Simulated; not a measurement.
# F6CdPd, PBEsol: a self-consistent calculation at fixed positions

Program: an electronic-structure code (development build), plane waves with its own PAW datasets. The cell matches entry 1537401 of the Crystallography Open Database, at 1.024 times its volume per atom.

## Input

Lengths are in Å, energies in eV and positions fractional. Keys for the starting density, mixing and convergence are left out.

```yaml
crystal:
  lattice:
    - [5.120119, 0.0, 0.0]
    - [-2.560059, 4.434154, 0.0]
    - [-2.560059, 1.478051, 4.834551]
  atoms:
    - { symbol: F, position: [0.25, 0.083, 0.751] }
    - { symbol: F, position: [0.917, 0.416, 0.751] }
    - { symbol: F, position: [0.584, 0.75, 0.751] }
    - { symbol: F, position: [0.75, 0.917, 0.249] }
    - { symbol: F, position: [0.083, 0.584, 0.249] }
    - { symbol: F, position: [0.416, 0.25, 0.249] }
    - { symbol: Cd, position: [0.5, 0.5, 0.5] }
    - { symbol: Pd, position: [0.0, 0.0, 0.0] }
kpoints:
  mp_grid: { grid: [4, 4, 4], shift: [0.0, 0.0, 0.5] }
magnetization:
  spin_polarized: false
scf:
  occupations: { method: fermi_dirac }
  lower_state_search: "off"
hamiltonian:
  pseudopotentials: { kind: paw }
  xc: pbesol
basis:
  ecutwfc: 420
```

## Result

- Free energy: -19888.1717 eV per cell, -2486.0215 eV per atom (its zero depends on the PAW datasets)
- Energy extrapolated to zero smearing: -19888.1658 eV per cell
- Valence electrons: 80
- k-points at the start of the run: 12
- Spin: not polarised

Electrons near each atom are the smooth valence density's integral over a sphere (radii in Å: F 0.96, Cd 1.40, Pd 1.40). The spheres may overlap, only waves up to 11 Å⁻¹ are summed, and the values aren't ionic charges.

| Atom | Electrons |
|---|---|
| F 1 | 6.62 |
| F 2 | 6.62 |
| F 3 | 6.62 |
| F 4 | 6.62 |
| F 5 | 6.62 |
| F 6 | 6.62 |
| Cd 7 | 18.99 |
| Pd 8 | 17.03 |

Long-wave Fourier components of the smooth valence density, as its integral over the cell times exp(-iG·r), in electrons:

| h k l | d, Å | Re | Im |
|---|---|---|---|
| 0 0 1 | 4.835 | -1.78 | 0.00 |
| 0 1 0 | 4.240 | -2.03 | 0.00 |
| 1 -1 -1 | 4.240 | -2.03 | 0.00 |
| 1 0 0 | 4.240 | -2.03 | 0.00 |
| 0 1 1 | 3.783 | 28.2 | 0.00 |
| 1 -1 0 | 3.783 | 28.2 | 0.00 |
| 1 0 -1 | 3.783 | 28.2 | 0.00 |
| 0 1 -1 | 2.807 | 23.5 | 0.00 |
| 1 0 1 | 2.807 | 23.5 | 0.00 |
| 1 -1 -2 | 2.807 | 23.5 | 0.00 |
| 1 -2 -1 | 2.560 | 7.20 | 0.00 |
| 1 1 0 | 2.560 | 7.20 | 0.00 |
| 2 -1 -1 | 2.560 | 7.20 | 0.00 |
| 0 1 2 | 2.428 | -2.11 | 0.00 |

This state isn't known to be the ground state.
